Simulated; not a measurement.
# Ga2YFe2, PBE: a self-consistent calculation at fixed positions

Program: an electronic-structure code (development build), plane waves with its own PAW datasets. The cell is a known structure type with other elements put in, at an estimated volume. It was generated, and needn't be a real material.

## Input

Lengths are in Å, energies in eV and positions fractional. Keys for the starting density, mixing and convergence are left out.

```yaml
crystal:
  lattice:
    - [0.0, 4.009537, 0.0]
    - [4.009537, 0.0, 0.0]
    - [2.004769, 2.004769, -5.314491]
  atoms:
    - { symbol: Ga, position: [0.375, 0.375, 0.25] }
    - { symbol: Ga, position: [0.625, 0.625, 0.75] }
    - { symbol: "Y", position: [0.0, 0.0, 0.0] }
    - { symbol: Fe, position: [0.75, 0.25, 0.5] }
    - { symbol: Fe, position: [0.25, 0.75, 0.5] }
kpoints:
  mp_grid: { grid: [5, 5, 4], shift: [0.5, 0.5, 0.5] }
magnetization:
  spin_polarized: false
scf:
  occupations: { method: gaussian, width: 0.0127 }
  lower_state_search: "off"
hamiltonian:
  pseudopotentials: { kind: paw }
  xc: pbe
basis:
  ecutwfc: 420
```

## Result

- Free energy: -20376.3821 eV per cell, -4075.2764 eV per atom (its zero depends on the PAW datasets)
- Energy extrapolated to zero smearing: -20376.3812 eV per cell
- Valence electrons: 69
- k-points at the start of the run: 30
- Spin: not polarised

Electrons near each atom are the smooth valence density's integral over a sphere (radii in Å: Ga 1.40, Y 1.40, Fe 1.40). The spheres may overlap, only waves up to 11 Å⁻¹ are summed, and the values aren't ionic charges.

| Atom | Electrons |
|---|---|
| Ga 1 | 12.48 |
| Ga 2 | 12.48 |
| Y 3 | 8.82 |
| Fe 4 | 15.73 |
| Fe 5 | 15.73 |

Long-wave Fourier components of the smooth valence density, as its integral over the cell times exp(-iG·r), in electrons:

| h k l | d, Å | Re | Im |
|---|---|---|---|
| 0 0 1 | 5.314 | -20.3 | 0.00 |
| 0 1 0 | 3.752 | -7.82 | 0.00 |
| 1 0 0 | 3.752 | -7.82 | 0.00 |
| 0 1 1 | 3.752 | -7.82 | 0.00 |
| 1 0 1 | 3.752 | -7.82 | 0.00 |
| 1 -1 0 | 2.835 | 0.37 | 0.00 |
| 1 1 1 | 2.835 | 0.37 | 0.00 |
| 0 0 2 | 2.657 | 8.62 | 0.00 |
| 0 1 2 | 2.655 | 16.4 | 0.00 |
| 0 1 -1 | 2.655 | 16.4 | 0.00 |
| 1 0 2 | 2.655 | 16.4 | 0.00 |
| 1 0 -1 | 2.655 | 16.4 | 0.00 |
| 1 1 0 | 2.502 | 24.4 | 0.00 |
| 1 1 2 | 2.502 | 24.4 | 0.00 |

This state isn't known to be the ground state.
